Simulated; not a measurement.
# Sr4Mo8, a composed functional: a self-consistent calculation at fixed positions

Program: an electronic-structure code (development build), plane waves with its own PAW datasets. The cell is disordered. It was generated, and needn't be a real material.

## Input

Lengths are in Å, energies in eV and positions fractional. Keys for the starting density, mixing and convergence are left out.

```yaml
crystal:
  lattice:
    - [5.707515, -0.458855, 0.312516]
    - [0.974451, 7.475216, -0.102806]
    - [-1.342046, -0.635782, 6.894011]
  atoms:
    - { symbol: Sr, position: [0.297629, 0.566769, 0.523881] }
    - { symbol: Sr, position: [0.602724, 0.519205, 0.938359] }
    - { symbol: Sr, position: [0.035568, 0.248373, 0.729358] }
    - { symbol: Sr, position: [0.700571, 0.851849, 0.700829] }
    - { symbol: Mo, position: [0.054094, 0.383516, 0.151103] }
    - { symbol: Mo, position: [0.479235, 0.138393, 0.969815] }
    - { symbol: Mo, position: [0.793378, 0.137707, 0.299696] }
    - { symbol: Mo, position: [0.08993, 0.635581, 0.899756] }
    - { symbol: Mo, position: [0.518227, 0.211386, 0.59855] }
    - { symbol: Mo, position: [0.79119, 0.494037, 0.452632] }
    - { symbol: Mo, position: [0.559629, 0.817227, 0.263394] }
    - { symbol: Mo, position: [0.172612, 0.940123, 0.446877] }
kpoints:
  mp_grid: { grid: [3, 3, 3], shift: [0.5, 0.5, 0.0] }
magnetization:
  spin_polarized: false
scf:
  occupations: { method: methfessel_paxton, width: 0.0648 }
  lower_state_search: "off"
hamiltonian:
  pseudopotentials: { kind: paw }
  xc: { exchange: { rpbe: 0.46, pbe: 0.54 }, correlation: lyp }
basis:
  ecutwfc: 420
```

## Result

- Free energy: -53822.6804 eV per cell, -4485.2234 eV per atom (its zero depends on the PAW datasets)
- Energy extrapolated to zero smearing: -53822.6795 eV per cell
- Valence electrons: 152
- k-points at the start of the run: 14
- Spin: not polarised

Electrons near each atom are the smooth valence density's integral over a sphere (radii in Å: Sr 1.40, Mo 1.40). The spheres may overlap, only waves up to 11 Å⁻¹ are summed, and the values aren't ionic charges.

| Atom | Electrons |
|---|---|
| Sr 1 | 8.40 |
| Sr 2 | 8.33 |
| Sr 3 | 8.37 |
| Sr 4 | 8.28 |
| Mo 5 | 12.47 |
| Mo 6 | 12.42 |
| Mo 7 | 12.57 |
| Mo 8 | 12.49 |
| Mo 9 | 12.62 |
| Mo 10 | 12.57 |
| Mo 11 | 12.37 |
| Mo 12 | 12.44 |

Long-wave Fourier components of the smooth valence density, as its integral over the cell times exp(-iG·r), in electrons:

| h k l | d, Å | Re | Im |
|---|---|---|---|
| 0 1 0 | 7.474 | -5.25 | -12.0 |
| 0 0 1 | 6.941 | -13.3 | -4.37 |
| 1 0 0 | 5.684 | -4.84 | 9.07 |
| 0 1 -1 | 5.427 | -10.6 | 4.13 |
| 0 1 1 | 4.802 | -7.79 | -7.40 |
| 1 0 -1 | 4.691 | -7.65 | -0.95 |
| 1 1 0 | 4.597 | -11.5 | -0.13 |
| 1 -1 0 | 4.454 | -22.5 | 1.48 |
| 1 1 -1 | 4.185 | 0.96 | 14.4 |
| 1 0 1 | 4.152 | 8.76 | -8.68 |
| 1 -1 -1 | 3.791 | -20.9 | -2.04 |
| 0 2 0 | 3.737 | 0.64 | -9.03 |
| 1 -1 1 | 3.708 | 11.2 | 13.2 |
| 1 1 1 | 3.556 | -33.4 | 6.50 |

This state isn't known to be the ground state.
